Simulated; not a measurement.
# Pd2Os4, r2SCAN with spin-orbit coupling: a self-consistent calculation at fixed positions

Program: an electronic-structure code (development build), plane waves with its own PAW datasets. The cell is a known structure type with other elements put in, at an estimated volume. It was generated, and needn't be a real material.

## Input

Lengths are in Å, energies in eV and positions fractional. Keys for the starting density, mixing and convergence are left out.

```yaml
crystal:
  lattice:
    - [0.0, 3.328987, 3.328987]
    - [3.328987, 0.0, 3.328987]
    - [3.328987, 3.328987, 0.0]
  atoms:
    - { symbol: Pd, position: [0.0, 0.0, 0.0] }
    - { symbol: Pd, position: [0.25, 0.25, 0.25] }
    - { symbol: Os, position: [0.625, 0.625, 0.625] }
    - { symbol: Os, position: [0.125, 0.625, 0.625] }
    - { symbol: Os, position: [0.625, 0.625, 0.125] }
    - { symbol: Os, position: [0.625, 0.125, 0.625] }
kpoints:
  mp_grid: { grid: [5, 5, 5], shift: [0.0, 0.0, 0.0] }
magnetization:
  noncollinear: true
  spin_orbit: true
scf:
  occupations: { method: cold, width: 0.0264 }
hamiltonian:
  pseudopotentials: { kind: paw_fr }
  xc: r2scan
basis:
  ecutwfc: 500
```

## Result

- Free energy: -59438.4347 eV per cell, -9906.4058 eV per atom (its zero depends on the PAW datasets)
- Energy extrapolated to zero smearing: -59438.4350 eV per cell
- Valence electrons: 100
- k-points at the start of the run: 10
- Spin: spinor wavefunctions, with every site's spin moment under 0.01 μB

Electrons near each atom are the smooth valence density's integral over a sphere (radii in Å: Pd 1.40, Os 1.40). The spheres may overlap, only waves up to 11 Å⁻¹ are summed, and the values aren't ionic charges.

| Atom | Electrons |
|---|---|
| Pd 1 | 17.79 |
| Pd 2 | 17.79 |
| Os 3 | 16.25 |
| Os 4 | 16.25 |
| Os 5 | 16.25 |
| Os 6 | 16.25 |

Long-wave Fourier components of the smooth valence density, as its integral over the cell times exp(-iG·r), in electrons:

| h k l | d, Å | Re | Im |
|---|---|---|---|
| 0 0 1 | 3.844 | -2.14 | 2.14 |
| 0 1 0 | 3.844 | -2.14 | 2.14 |
| 1 0 0 | 3.844 | -2.14 | 2.14 |
| 1 1 1 | 3.844 | -2.14 | -2.14 |
| 0 1 -1 | 2.354 | 18.4 | 0.00 |
| 1 0 -1 | 2.354 | 18.4 | 0.00 |
| 1 1 2 | 2.354 | 18.4 | 0.00 |
| 1 2 1 | 2.354 | 18.4 | 0.00 |
| 1 -1 0 | 2.354 | 18.4 | 0.00 |
| 2 1 1 | 2.354 | 18.4 | 0.00 |
| 0 1 2 | 2.007 | 14.7 | 14.7 |
| 0 2 1 | 2.007 | 14.7 | 14.7 |
| 1 0 2 | 2.007 | 14.7 | 14.7 |
| 1 2 0 | 2.007 | 14.7 | 14.7 |

This state isn't known to be the ground state.
